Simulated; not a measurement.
# Ta2Lu4S8, r2SCAN: a self-consistent calculation at fixed positions

Program: an electronic-structure code (development build), plane waves with its own PAW datasets. The cell is a known structure type with other elements put in, then strained and with its atoms displaced. It was generated, and needn't be a real material.

## Input

Lengths are in Å, energies in eV and positions fractional. Keys for the starting density, mixing and convergence are left out.

```yaml
crystal:
  lattice:
    - [0.011868, 5.419016, 5.606625]
    - [5.553137, -0.013523, 5.632016]
    - [5.557573, 5.448842, -0.017958]
  atoms:
    - { symbol: Ta, position: [0.008443, 0.036212, 0.9806] }
    - { symbol: Ta, position: [0.251627, 0.257431, 0.238253] }
    - { symbol: Lu, position: [0.634898, 0.6143, 0.63113] }
    - { symbol: Lu, position: [0.112311, 0.617338, 0.636646] }
    - { symbol: Lu, position: [0.631326, 0.672734, 0.07825] }
    - { symbol: Lu, position: [0.614563, 0.115906, 0.641506] }
    - { symbol: S, position: [0.394061, 0.332765, 0.381452] }
    - { symbol: S, position: [0.395649, 0.851123, 0.858984] }
    - { symbol: S, position: [0.364924, 0.398718, 0.874479] }
    - { symbol: S, position: [0.894262, 0.362783, 0.887531] }
    - { symbol: S, position: [0.869084, 0.365006, 0.359997] }
    - { symbol: S, position: [0.896723, 0.862816, 0.889249] }
    - { symbol: S, position: [0.345772, 0.895429, 0.382524] }
    - { symbol: S, position: [0.854388, 0.870685, 0.367475] }
kpoints:
  mp_grid: { grid: [3, 3, 3], shift: [0.5, 0.0, 0.0] }
magnetization:
  spin_polarized: false
scf:
  occupations: { method: cold, width: 0.1691 }
  lower_state_search: "off"
hamiltonian:
  pseudopotentials: { kind: paw }
  xc: r2scan
basis:
  ecutwfc: 500
```

## Result

- Free energy: -86128.3874 eV per cell, -6152.0277 eV per atom (its zero depends on the PAW datasets)
- Energy extrapolated to zero smearing: -86128.3805 eV per cell
- Valence electrons: 174
- k-points at the start of the run: 14
- Spin: not polarised

Electrons near each atom are the smooth valence density's integral over a sphere (radii in Å: Ta 1.40, Lu 1.40, S 1.32). The spheres may overlap, only waves up to 11 Å⁻¹ are summed, and the values aren't ionic charges.

| Atom | Electrons |
|---|---|
| Ta 1 | 11.39 |
| Ta 2 | 11.28 |
| Lu 3 | 22.82 |
| Lu 4 | 22.79 |
| Lu 5 | 22.87 |
| Lu 6 | 22.77 |
| S 7 | 5.48 |
| S 8 | 5.57 |
| S 9 | 5.54 |
| S 10 | 5.78 |
| S 11 | 5.41 |
| S 12 | 5.47 |
| S 13 | 5.44 |
| S 14 | 5.40 |

Long-wave Fourier components of the smooth valence density, as its integral over the cell times exp(-iG·r), in electrons:

| h k l | d, Å | Re | Im |
|---|---|---|---|
| 0 0 1 | 6.415 | -12.3 | 30.4 |
| 0 1 0 | 6.408 | -16.6 | 21.3 |
| 1 1 1 | 6.387 | -19.0 | -22.4 |
| 1 0 0 | 6.369 | -18.8 | 22.0 |
| 1 1 0 | 5.628 | -13.2 | -1.45 |
| 0 1 1 | 5.549 | -3.05 | -1.53 |
| 1 0 1 | 5.441 | -4.87 | -0.71 |
| 1 2 1 | 3.954 | 14.9 | -8.71 |
| 1 0 -1 | 3.949 | 17.7 | 4.91 |
| 0 1 -1 | 3.927 | 19.4 | 10.7 |
| 2 1 1 | 3.897 | 16.4 | -1.21 |
| 1 1 2 | 3.891 | 17.1 | -3.96 |
| 1 -1 0 | 3.879 | 15.6 | 3.16 |
| 1 2 0 | 3.386 | 36.8 | 20.1 |

This state isn't known to be the ground state.
